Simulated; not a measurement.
# NiMn3NPb2Ag2Br2O2, r2SCAN: a self-consistent calculation at fixed positions

Program: an electronic-structure code (development build), plane waves with its own PAW datasets. The cell is a stack of two films. It was generated, and needn't be a real material.

## Input

Lengths are in Å, energies in eV and positions fractional. Keys for the starting density, mixing and convergence are left out.

```yaml
crystal:
  lattice:
    - [3.839964, 0.014319, -0.072396]
    - [0.014319, 4.07285, -0.047596]
    - [-0.28344, -0.186344, 14.640987]
  atoms:
    - { symbol: Ni, position: [0.701196, 0.620308, 0.070633] }
    - { symbol: Mn, position: [0.219237, 0.101474, 0.05749] }
    - { symbol: Mn, position: [0.644082, 0.0725, 0.180747] }
    - { symbol: Mn, position: [0.168033, 0.588201, 0.195581] }
    - { symbol: "N", position: [0.128774, 0.140746, 0.188263] }
    - { symbol: Pb, position: [0.20893, 0.350295, 0.348188] }
    - { symbol: Pb, position: [0.778159, 0.803304, 0.512862] }
    - { symbol: Ag, position: [0.196565, 0.281696, 0.694302] }
    - { symbol: Ag, position: [0.723219, 0.806274, 0.912294] }
    - { symbol: Br, position: [0.234761, 0.273417, 0.854599] }
    - { symbol: Br, position: [0.77744, 0.834233, 0.713865] }
    - { symbol: O, position: [0.72952, 0.265641, 0.425629] }
    - { symbol: O, position: [0.269648, 0.821624, 0.423969] }
kpoints:
  mp_grid: { grid: [5, 5, 2], shift: [0.5, 0.0, 0.5] }
magnetization:
  spin_polarized: false
scf:
  occupations: { method: fermi_dirac }
  lower_state_search: "off"
hamiltonian:
  pseudopotentials: { kind: paw }
  xc: r2scan
basis:
  ecutwfc: 500
```

## Result

- Free energy: -63706.8727 eV per cell, -4900.5287 eV per atom (its zero depends on the PAW datasets)
- Energy extrapolated to zero smearing: -63706.6761 eV per cell
- Valence electrons: 160
- k-points at the start of the run: 25
- Spin: not polarised

Electrons near each atom are the smooth valence density's integral over a sphere (radii in Å: Ni 1.38, Mn 1.40, N 1.02, Pb 1.40, Ag 1.40, Br 1.40, O 0.95). The spheres may overlap, only waves up to 11 Å⁻¹ are summed, and the values aren't ionic charges.

| Atom | Electrons |
|---|---|
| Ni 1 | 17.52 |
| Mn 2 | 14.38 |
| Mn 3 | 14.94 |
| Mn 4 | 14.91 |
| N 5 | 5.08 |
| Pb 6 | 12.11 |
| Pb 7 | 11.99 |
| Ag 8 | 18.15 |
| Ag 9 | 17.99 |
| Br 10 | 6.27 |
| Br 11 | 6.25 |
| O 12 | 5.65 |
| O 13 | 5.67 |

Long-wave Fourier components of the smooth valence density, as its integral over the cell times exp(-iG·r), in electrons:

| h k l | d, Å | Re | Im |
|---|---|---|---|
| 0 0 1 | 14.630 | 23.0 | -20.8 |
| 0 0 2 | 7.315 | 0.47 | -18.7 |
| 0 0 3 | 4.877 | -8.20 | -20.3 |
| 0 1 0 | 4.072 | 4.63 | 1.18 |
| 0 1 -1 | 3.947 | 4.78 | 6.48 |
| 0 1 1 | 3.898 | 3.42 | 15.3 |
| 1 0 0 | 3.838 | 5.05 | -0.14 |
| 1 0 -1 | 3.747 | -2.47 | 8.36 |
| 1 0 1 | 3.678 | -12.4 | 14.0 |
| 0 0 4 | 3.658 | -9.83 | 28.3 |
| 0 1 -2 | 3.595 | 13.8 | 27.2 |
| 0 1 2 | 3.522 | 1.60 | 26.2 |
| 1 0 -2 | 3.453 | -3.72 | 31.5 |
| 1 0 2 | 3.346 | -12.1 | 26.7 |

This state isn't known to be the ground state.
